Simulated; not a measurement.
# Na3Te3O3Ga, BLYP: a self-consistent calculation at fixed positions

Program: an electronic-structure code (development build), plane waves with its own PAW datasets. The cell is a known structure type with other elements put in, at an estimated volume. It was generated, and needn't be a real material.

## Input

Lengths are in Å, energies in eV and positions fractional. Keys for the starting density, mixing and convergence are left out.

```yaml
crystal:
  lattice:
    - [0.0, -3.718399, 5.349389]
    - [3.141908, -1.988695, -5.349389]
    - [6.754246, 0.0, 0.0]
  atoms:
    - { symbol: Na, position: [0.2275, 0.455, 0.3175] }
    - { symbol: Te, position: [0.8246, 0.9566, 0.6908] }
    - { symbol: Te, position: [0.3526, 0.1772, 0.6908] }
    - { symbol: Te, position: [0.132, 0.4846, 0.6908] }
    - { symbol: O, position: [0.2542, 0.1548, 0.1533] }
    - { symbol: O, position: [0.6919, 0.9461, 0.1533] }
    - { symbol: O, position: [0.9006, 0.5925, 0.1533] }
    - { symbol: Ga, position: [0.0, 0.0, 0.0] }
    - { symbol: Na, position: [0.7349, 0.4698, 0.7953] }
    - { symbol: Na, position: [0.51, 0.02, 0.47] }
kpoints:
  mp_grid: { grid: [4, 4, 3], shift: [0.0, 0.0, 0.5] }
magnetization:
  spin_polarized: false
scf:
  occupations: { method: fermi_dirac }
  lower_state_search: "off"
hamiltonian:
  pseudopotentials: { kind: paw }
  xc: blyp
basis:
  ecutwfc: 420
```

## Result

- Free energy: -30952.3893 eV per cell, -3095.2389 eV per atom (its zero depends on the PAW datasets)
- Energy extrapolated to zero smearing: -30952.2107 eV per cell
- Valence electrons: 106
- k-points at the start of the run: 26
- Spin: not polarised

Electrons near each atom are the smooth valence density's integral over a sphere (radii in Å: Na 1.40, Te 1.40, O 0.95, Ga 1.40). The spheres may overlap, only waves up to 11 Å⁻¹ are summed, and the values aren't ionic charges.

| Atom | Electrons |
|---|---|
| Na 1 | 8.43 |
| Te 2 | 14.24 |
| Te 3 | 14.24 |
| Te 4 | 14.24 |
| O 5 | 5.43 |
| O 6 | 5.43 |
| O 7 | 5.43 |
| Ga 8 | 12.71 |
| Na 9 | 8.51 |
| Na 10 | 8.54 |

Long-wave Fourier components of the smooth valence density, as its integral over the cell times exp(-iG·r), in electrons:

| h k l | d, Å | Re | Im |
|---|---|---|---|
| 0 0 1 | 5.610 | -2.37 | 22.2 |
| 0 1 1 | 5.349 | 13.0 | 5.04 |
| 1 0 0 | 5.349 | 13.0 | -5.04 |
| 1 -1 0 | 5.349 | 13.0 | 5.04 |
| 0 1 0 | 4.686 | 12.3 | -13.3 |
| 1 0 1 | 4.686 | 12.3 | 13.3 |
| 1 -1 -1 | 4.686 | 12.3 | -13.3 |
| 1 0 -1 | 3.373 | 19.5 | 5.05 |
| 1 -1 1 | 3.373 | 19.5 | -5.05 |
| 0 1 2 | 3.373 | 19.5 | -5.05 |
| 1 1 1 | 3.257 | 12.3 | -10.9 |
| 1 -2 -1 | 3.257 | 12.3 | -10.9 |
| 2 -1 0 | 3.257 | 12.3 | 10.9 |
| 0 1 -1 | 2.891 | -2.16 | 4.24 |

This state isn't known to be the ground state.
